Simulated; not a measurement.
# YbS2K, PBE: a self-consistent calculation at fixed positions

Program: an electronic-structure code (development build), plane waves with its own PAW datasets. The cell is a known structure type with other elements put in, at an estimated volume. It was generated, and needn't be a real material.

## Input

Lengths are in Å, energies in eV and positions fractional. Keys for the starting density, mixing and convergence are left out.

```yaml
crystal:
  lattice:
    - [1.956416, 3.388604, 0.0]
    - [-1.956416, 3.388604, 0.0]
    - [0.0, -2.259069, 7.424016]
  atoms:
    - { symbol: Yb, position: [0.5, 0.5, 0.5] }
    - { symbol: S, position: [0.2308, 0.2308, 0.6924] }
    - { symbol: S, position: [0.7692, 0.7692, 0.3076] }
    - { symbol: K, position: [0.0, 0.0, 0.0] }
kpoints:
  mp_grid: { grid: [5, 5, 3], shift: [0.0, 0.0, 0.5] }
magnetization:
  spin_polarized: false
scf:
  occupations: { method: fermi_dirac }
  lower_state_search: "off"
hamiltonian:
  pseudopotentials: { kind: paw }
  xc: pbe
basis:
  ecutwfc: 420
```

## Result

- Free energy: -17143.3211 eV per cell, -4285.8303 eV per atom (its zero depends on the PAW datasets)
- Energy extrapolated to zero smearing: -17143.2235 eV per cell
- Valence electrons: 45
- k-points at the start of the run: 24
- Spin: not polarised

Electrons near each atom are the smooth valence density's integral over a sphere (radii in Å: Yb 1.40, S 1.32, K 1.40). The spheres may overlap, only waves up to 11 Å⁻¹ are summed, and the values aren't ionic charges.

| Atom | Electrons |
|---|---|
| Yb 1 | 22.08 |
| S 2 | 5.40 |
| S 3 | 5.40 |
| K 4 | 7.86 |

Long-wave Fourier components of the smooth valence density, as its integral over the cell times exp(-iG·r), in electrons:

| h k l | d, Å | Re | Im |
|---|---|---|---|
| 0 0 1 | 7.424 | -18.0 | 0.00 |
| 0 0 2 | 3.712 | 18.7 | 0.00 |
| 1 0 0 | 3.350 | -11.0 | 0.00 |
| 0 1 0 | 3.350 | -11.0 | 0.00 |
| 1 1 -1 | 3.350 | -11.0 | 0.00 |
| 1 0 -1 | 3.242 | 16.6 | 0.00 |
| 0 1 -1 | 3.242 | 16.6 | 0.00 |
| 1 1 0 | 3.242 | 16.6 | 0.00 |
| 0 1 1 | 2.895 | 25.4 | 0.00 |
| 1 0 1 | 2.895 | 25.4 | 0.00 |
| 1 1 -2 | 2.895 | 25.4 | 0.00 |
| 1 0 -2 | 2.697 | -8.29 | 0.00 |
| 0 1 -2 | 2.697 | -8.29 | 0.00 |
| 1 1 1 | 2.697 | -8.29 | 0.00 |

This state isn't known to be the ground state.
